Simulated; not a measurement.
# LaO6N3, PBE: a self-consistent calculation at fixed positions

Program: an electronic-structure code (development build), plane waves with its own PAW datasets. The cell is strained, with displaced atoms. It was generated, and needn't be a real material.

## Input

Lengths are in Å, energies in eV and positions fractional. Keys for the starting density, mixing and convergence are left out.

```yaml
crystal:
  lattice:
    - [5.756056, 3.147771, 1.517225]
    - [-5.509486, 2.901279, 1.111591]
    - [-0.090183, -6.122031, 1.478344]
  atoms:
    - { symbol: La, position: [0.253685, 0.254527, 0.263253] }
    - { symbol: O, position: [0.546336, 0.128577, 0.148101] }
    - { symbol: O, position: [0.205565, 0.620759, 0.219292] }
    - { symbol: O, position: [0.13167, 0.137293, 0.543593] }
    - { symbol: O, position: [0.625096, 0.867485, 0.869169] }
    - { symbol: O, position: [0.812618, 0.547341, 0.829559] }
    - { symbol: O, position: [0.854003, 0.872236, 0.595936] }
    - { symbol: "N", position: [0.41133, 0.856049, 0.852215] }
    - { symbol: "N", position: [0.858892, 0.405825, 0.858337] }
    - { symbol: "N", position: [0.8468, 0.856614, 0.403307] }
kpoints:
  mp_grid: { grid: [5, 5, 5], shift: [0.0, 0.0, 0.0] }
magnetization:
  spin_polarized: false
scf:
  occupations: { method: tetrahedron }
  lower_state_search: "off"
hamiltonian:
  pseudopotentials: { kind: paw }
  xc: pbe
basis:
  ecutwfc: 420
```

## Result

- Free energy: -10798.8646 eV per cell, -1079.8865 eV per atom (its zero depends on the PAW datasets)
- Valence electrons: 62
- k-points at the start of the run: 63
- Spin: not polarised

Electrons near each atom are the smooth valence density's integral over a sphere (radii in Å: La 1.40, O 0.95, N 1.02). The spheres may overlap, only waves up to 11 Å⁻¹ are summed, and the values aren't ionic charges.

| Atom | Electrons |
|---|---|
| La 1 | 8.08 |
| O 2 | 5.73 |
| O 3 | 5.49 |
| O 4 | 5.93 |
| O 5 | 5.79 |
| O 6 | 6.21 |
| O 7 | 6.21 |
| N 8 | 5.31 |
| N 9 | 5.74 |
| N 10 | 6.29 |

Long-wave Fourier components of the smooth valence density, as its integral over the cell times exp(-iG·r), in electrons:

| h k l | d, Å | Re | Im |
|---|---|---|---|
| 1 -1 0 | 5.616 | 4.89 | 1.65 |
| 1 0 -1 | 5.463 | 5.56 | 1.24 |
| 0 1 -1 | 5.251 | 3.27 | 0.74 |
| 1 0 0 | 3.841 | 2.47 | 3.16 |
| 0 0 1 | 3.792 | 1.70 | 1.30 |
| 0 1 0 | 3.645 | 6.15 | 2.97 |
| 2 -1 -1 | 3.259 | -9.80 | -4.14 |
| 1 -1 1 | 3.219 | -17.0 | -1.35 |
| 1 -2 1 | 3.124 | -10.4 | 4.65 |
| 1 -1 -1 | 3.072 | -17.8 | -0.05 |
| 1 1 -2 | 3.045 | -9.57 | 3.88 |
| 1 1 -1 | 2.993 | -18.4 | -1.91 |
| 2 -1 0 | 2.843 | 13.8 | -2.19 |
| 2 -2 0 | 2.808 | 15.6 | 2.42 |

This state isn't known to be the ground state.
